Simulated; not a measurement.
# Ir4Ho2, PBE: a self-consistent calculation at fixed positions

Program: an electronic-structure code (development build), plane waves with its own PAW datasets. The cell is disordered. It was generated, and needn't be a real material.

## Input

Lengths are in Å, energies in eV and positions fractional. Keys for the starting density, mixing and convergence are left out.

```yaml
crystal:
  lattice:
    - [5.468764, -0.086613, -0.112725]
    - [-0.210078, 3.744853, -1.035851]
    - [-0.031919, -0.186513, 5.492425]
  atoms:
    - { symbol: Ir, position: [0.802101, 0.585404, 0.564377] }
    - { symbol: Ir, position: [0.68511, 0.438491, 0.10153] }
    - { symbol: Ir, position: [0.937649, 0.996715, 0.203759] }
    - { symbol: Ir, position: [0.99164, 0.196163, 0.786329] }
    - { symbol: Ho, position: [0.360944, 0.853455, 0.946013] }
    - { symbol: Ho, position: [0.275162, 0.5612, 0.383228] }
kpoints:
  mp_grid: { grid: [4, 5, 4], shift: [0.5, 0.0, 0.0] }
magnetization:
  spin_polarized: false
scf:
  occupations: { method: fermi_dirac }
  lower_state_search: "off"
hamiltonian:
  pseudopotentials: { kind: paw }
  xc: pbe
basis:
  ecutwfc: 420
```

## Result

- Free energy: -70373.6639 eV per cell, -11728.9440 eV per atom (its zero depends on the PAW datasets)
- Energy extrapolated to zero smearing: -70373.0388 eV per cell
- Valence electrons: 110
- k-points at the start of the run: 40
- Spin: not polarised

Electrons near each atom are the smooth valence density's integral over a sphere (radii in Å: Ir 1.40, Ho 1.40). The spheres may overlap, only waves up to 11 Å⁻¹ are summed, and the values aren't ionic charges.

| Atom | Electrons |
|---|---|
| Ir 1 | 16.16 |
| Ir 2 | 16.48 |
| Ir 3 | 16.30 |
| Ir 4 | 16.23 |
| Ho 5 | 19.33 |
| Ho 6 | 19.27 |

Long-wave Fourier components of the smooth valence density, as its integral over the cell times exp(-iG·r), in electrons:

| h k l | d, Å | Re | Im |
|---|---|---|---|
| 1 0 0 | 5.453 | 12.1 | 1.32 |
| 0 0 1 | 5.239 | 9.20 | -8.63 |
| 1 0 -1 | 3.870 | -8.78 | -3.83 |
| 0 1 0 | 3.704 | -10.3 | 8.67 |
| 1 0 1 | 3.692 | -9.54 | 3.59 |
| 0 1 -1 | 3.573 | 18.1 | -11.8 |
| 1 -1 0 | 3.176 | -2.01 | 7.48 |
| 1 -1 1 | 3.045 | -8.27 | -13.2 |
| 1 1 0 | 2.962 | 22.2 | -19.9 |
| 1 1 -1 | 2.935 | -9.40 | -5.74 |
| 2 0 0 | 2.727 | -12.1 | 22.3 |
| 0 1 1 | 2.669 | 23.7 | 3.90 |
| 0 0 2 | 2.620 | 4.38 | 4.60 |
| 0 1 -2 | 2.527 | -4.99 | 14.1 |

This state isn't known to be the ground state.
